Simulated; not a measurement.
# GeF3, LDA: a self-consistent calculation at fixed positions

Program: an electronic-structure code (development build), plane waves with its own PAW datasets. The cell is a known structure type with other elements put in, then strained and with its atoms displaced. It was generated, and needn't be a real material.

## Input

Lengths are in Å, energies in eV and positions fractional. Keys for the starting density, mixing and convergence are left out.

```yaml
crystal:
  lattice:
    - [-0.022622, 2.752261, 2.75352]
    - [2.680959, 0.022761, 2.708137]
    - [2.701187, 2.727104, 0.002534]
  atoms:
    - { symbol: Ge, position: [0.001184, 0.007841, 0.011784] }
    - { symbol: F, position: [0.518693, 0.480955, 0.497993] }
    - { symbol: F, position: [0.219482, 0.244486, 0.270356] }
    - { symbol: F, position: [0.714766, 0.759978, 0.748726] }
kpoints:
  mp_grid: { grid: [6, 6, 6], shift: [0.0, 0.5, 0.0] }
magnetization:
  spin_polarized: false
scf:
  occupations: { method: fermi_dirac }
  lower_state_search: "off"
hamiltonian:
  pseudopotentials: { kind: paw }
  xc: lda
basis:
  ecutwfc: 420
```

## Result

- Free energy: -6593.8825 eV per cell, -1648.4706 eV per atom (its zero depends on the PAW datasets)
- Energy extrapolated to zero smearing: -6593.8249 eV per cell
- Valence electrons: 35
- k-points at the start of the run: 108
- Spin: not polarised

Electrons near each atom are the smooth valence density's integral over a sphere (radii in Å: Ge 1.40, F 0.96). The spheres may overlap, only waves up to 11 Å⁻¹ are summed, and the values aren't ionic charges.

| Atom | Electrons |
|---|---|
| Ge 1 | 12.25 |
| F 2 | 6.60 |
| F 3 | 6.60 |
| F 4 | 6.59 |

Long-wave Fourier components of the smooth valence density, as its integral over the cell times exp(-iG·r), in electrons:

| h k l | d, Å | Re | Im |
|---|---|---|---|
| 1 0 0 | 3.176 | 3.99 | 0.56 |
| 1 1 1 | 3.141 | 4.38 | -1.28 |
| 0 0 1 | 3.138 | 3.31 | -0.74 |
| 0 1 0 | 3.107 | 4.62 | -1.14 |
| 1 1 0 | 2.729 | 4.08 | -2.44 |
| 1 0 1 | 2.728 | 3.99 | -2.74 |
| 0 1 1 | 2.702 | 3.80 | 0.32 |
| 2 1 1 | 1.946 | 18.1 | 1.17 |
| 1 0 -1 | 1.935 | 18.2 | 1.98 |
| 1 -1 0 | 1.920 | 18.1 | 1.05 |
| 1 1 2 | 1.919 | 18.1 | -0.79 |
| 0 1 -1 | 1.913 | 18.2 | 0.92 |
| 1 2 1 | 1.905 | 18.0 | 0.13 |
| 2 1 0 | 1.659 | 3.08 | -0.09 |

This state isn't known to be the ground state.
